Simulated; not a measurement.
# MgGa8N9, PBE: a self-consistent calculation at fixed positions

Program: an electronic-structure code (development build), plane waves with its own PAW datasets. The cell is a slab in vacuum. It was generated, and needn't be a real material.

## Input

Lengths are in Å, energies in eV and positions fractional. Keys for the starting density, mixing and convergence are left out.

```yaml
crystal:
  lattice:
    - [9.78341708, 0.0, 0.0]
    - [-4.89170854, 8.47268773, 0.0]
    - [0.0, 0.0, 12.0]
  atoms:
    - { symbol: Mg, position: [0.0, 0.0, 0.5] }
    - { symbol: Ga, position: [0.0, 0.333333333, 0.5] }
    - { symbol: Ga, position: [0.0, 0.666666667, 0.5] }
    - { symbol: Ga, position: [0.333333333, 0.0, 0.5] }
    - { symbol: Ga, position: [0.333333333, 0.333333333, 0.5] }
    - { symbol: Ga, position: [0.333333333, 0.666666667, 0.5] }
    - { symbol: Ga, position: [0.666666667, 0.0, 0.5] }
    - { symbol: Ga, position: [0.666666667, 0.333333333, 0.5] }
    - { symbol: Ga, position: [0.666666667, 0.666666667, 0.5] }
    - { symbol: "N", position: [0.117660535, 0.235321069, 0.5], spin: 0.3333 }
    - { symbol: "N", position: [0.111111111, 0.555555556, 0.5] }
    - { symbol: "N", position: [0.117660535, 0.882339465, 0.5], spin: 0.3333 }
    - { symbol: "N", position: [0.444444444, 0.222222222, 0.5] }
    - { symbol: "N", position: [0.444444444, 0.555555556, 0.5] }
    - { symbol: "N", position: [0.444444444, 0.888888889, 0.5] }
    - { symbol: "N", position: [0.777777778, 0.222222222, 0.5] }
    - { symbol: "N", position: [0.777777778, 0.555555556, 0.5] }
    - { symbol: "N", position: [0.764678931, 0.882339465, 0.5], spin: 0.3333 }
kpoints:
  mp_grid: { grid: [2, 2, 1], shift: [0.0, 0.0, 0.0] }
magnetization:
  spin_polarized: true
scf:
  occupations: { method: fermi_dirac }
hamiltonian:
  pseudopotentials: { kind: paw }
  xc: pbe
basis:
  ecutwfc: 420
```

## Result

- Free energy: -35644.2697 eV per cell, -1980.2372 eV per atom (its zero depends on the PAW datasets)
- Energy extrapolated to zero smearing: -35644.1367 eV per cell
- Valence electrons: 159
- k-points at the start of the run: 2
- Spin: collinear, with every site's spin moment under 0.01 μB

Electrons near each atom are the smooth valence density's integral over a sphere (radii in Å: Mg 1.40, Ga 1.40, N 1.02). The spheres may overlap, only waves up to 11 Å⁻¹ are summed, and the values aren't ionic charges.

| Atom | Electrons |
|---|---|
| Mg 1 | 9.55 |
| Ga 2 | 12.84 |
| Ga 3 | 12.84 |
| Ga 4 | 12.84 |
| Ga 5 | 12.84 |
| Ga 6 | 12.72 |
| Ga 7 | 12.84 |
| Ga 8 | 12.73 |
| Ga 9 | 12.84 |
| N 10 | 4.95 |
| N 11 | 4.94 |
| N 12 | 4.95 |
| N 13 | 4.94 |
| N 14 | 4.94 |
| N 15 | 4.94 |
| N 16 | 4.94 |
| N 17 | 4.94 |
| N 18 | 4.95 |

Long-wave Fourier components of the smooth valence density, as its integral over the cell times exp(-iG·r), in electrons:

| h k l | d, Å | Re | Im |
|---|---|---|---|
| 0 0 1 | 12.000 | -155 | 0.00 |
| 1 0 0 | 8.473 | -3.46 | -0.30 |
| 0 1 0 | 8.473 | -3.46 | 0.30 |
| 1 -1 0 | 8.473 | -3.46 | 0.30 |
| 1 0 1 | 6.921 | 3.35 | 0.28 |
| 1 0 -1 | 6.921 | 3.35 | 0.28 |
| 1 -1 1 | 6.921 | 3.35 | -0.28 |
| 1 -1 -1 | 6.921 | 3.35 | -0.28 |
| 0 1 1 | 6.921 | 3.35 | -0.28 |
| 0 1 -1 | 6.921 | 3.35 | -0.28 |
| 0 0 2 | 6.000 | 143 | 0.00 |
| 0 1 2 | 4.897 | -3.03 | 0.25 |
| 0 1 -2 | 4.897 | -3.03 | 0.25 |
| 1 0 2 | 4.897 | -3.03 | -0.25 |

This state isn't known to be the ground state.
